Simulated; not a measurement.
# N2Ag2O2C2, a composed functional: a self-consistent calculation at fixed positions

Program: an electronic-structure code (development build), plane waves with its own PAW datasets. The cell is strained, with displaced atoms. It was generated, and needn't be a real material.

## Input

Lengths are in Å, energies in eV and positions fractional. Keys for the starting density, mixing and convergence are left out.

```yaml
crystal:
  lattice:
    - [5.662027, 0.160984, -0.072518]
    - [0.187427, 6.29071, -0.127437]
    - [-0.045262, -0.068318, 3.436328]
  atoms:
    - { symbol: "N", position: [0.785129, 0.252997, 0.246596] }
    - { symbol: "N", position: [0.219793, 0.750852, 0.748957] }
    - { symbol: Ag, position: [0.995244, 0.009355, 0.005134] }
    - { symbol: Ag, position: [9.4e-05, 0.507219, 0.002563] }
    - { symbol: O, position: [0.350734, 0.259486, 0.452221] }
    - { symbol: O, position: [0.615028, 0.746401, 0.553105] }
    - { symbol: C, position: [0.580699, 0.237368, 0.33493] }
    - { symbol: C, position: [0.411676, 0.762057, 0.650954] }
kpoints:
  mp_grid: { grid: [2, 2, 4], shift: [0, 0, 0] }
magnetization:
  spin_polarized: false
scf:
  occupations: { method: fermi_dirac }
hamiltonian:
  pseudopotentials: { kind: paw }
  xc:
    exchange: pbe
    correlation: pbe
    exx: [{ coeff: 0.314, omega: 0.68 }, { coeff: 0.079 }]
basis:
  ecutwfc: 420
```

## Result

The hybrid ran on the mesh above. Its free energy and density were then corrected to a 3×3×5 mesh, by adding the change that a PBE run showed between the two meshes.

- Free energy: -17587.7078 eV per cell, -2198.4635 eV per atom (its zero depends on the PAW datasets)
- Valence electrons: 68
- k-points at the start of the run: 12
- Spin: not polarised

Electrons near each atom are the smooth valence density's integral over a sphere (radii in Å: N 1.02, Ag 1.40, O 0.95, C 1.06). The spheres may overlap, only waves up to 11 Å⁻¹ are summed, and the values aren't ionic charges.

| Atom | Electrons |
|---|---|
| N 1 | 5.35 |
| N 2 | 5.49 |
| Ag 3 | 18.07 |
| Ag 4 | 17.87 |
| O 5 | 5.71 |
| O 6 | 5.99 |
| C 7 | 4.78 |
| C 8 | 5.69 |

Long-wave Fourier components of the smooth valence density, as its integral over the cell times exp(-iG·r), in electrons:

| h k l | d, Å | Re | Im |
|---|---|---|---|
| 0 1 0 | 6.279 | -0.01 | -0.19 |
| 1 0 0 | 5.653 | 22.2 | -0.53 |
| 1 1 0 | 4.327 | 3.32 | -0.55 |
| 1 -1 0 | 4.086 | -3.34 | 1.61 |
| 0 0 1 | 3.433 | 15.9 | -0.56 |
| 0 2 0 | 3.140 | 5.48 | -2.23 |
| 0 1 -1 | 3.063 | 13.4 | -0.35 |
| 1 0 -1 | 2.967 | 26.2 | 2.13 |
| 0 1 1 | 2.964 | -12.8 | -0.53 |
| 1 0 1 | 2.904 | 38.4 | 0.28 |
| 2 0 0 | 2.827 | 19.2 | 0.81 |
| 1 2 0 | 2.814 | 32.5 | -1.56 |
| 1 1 -1 | 2.751 | 1.41 | 0.80 |
| 1 -2 0 | 2.680 | 29.7 | 3.56 |

This state isn't known to be the ground state.
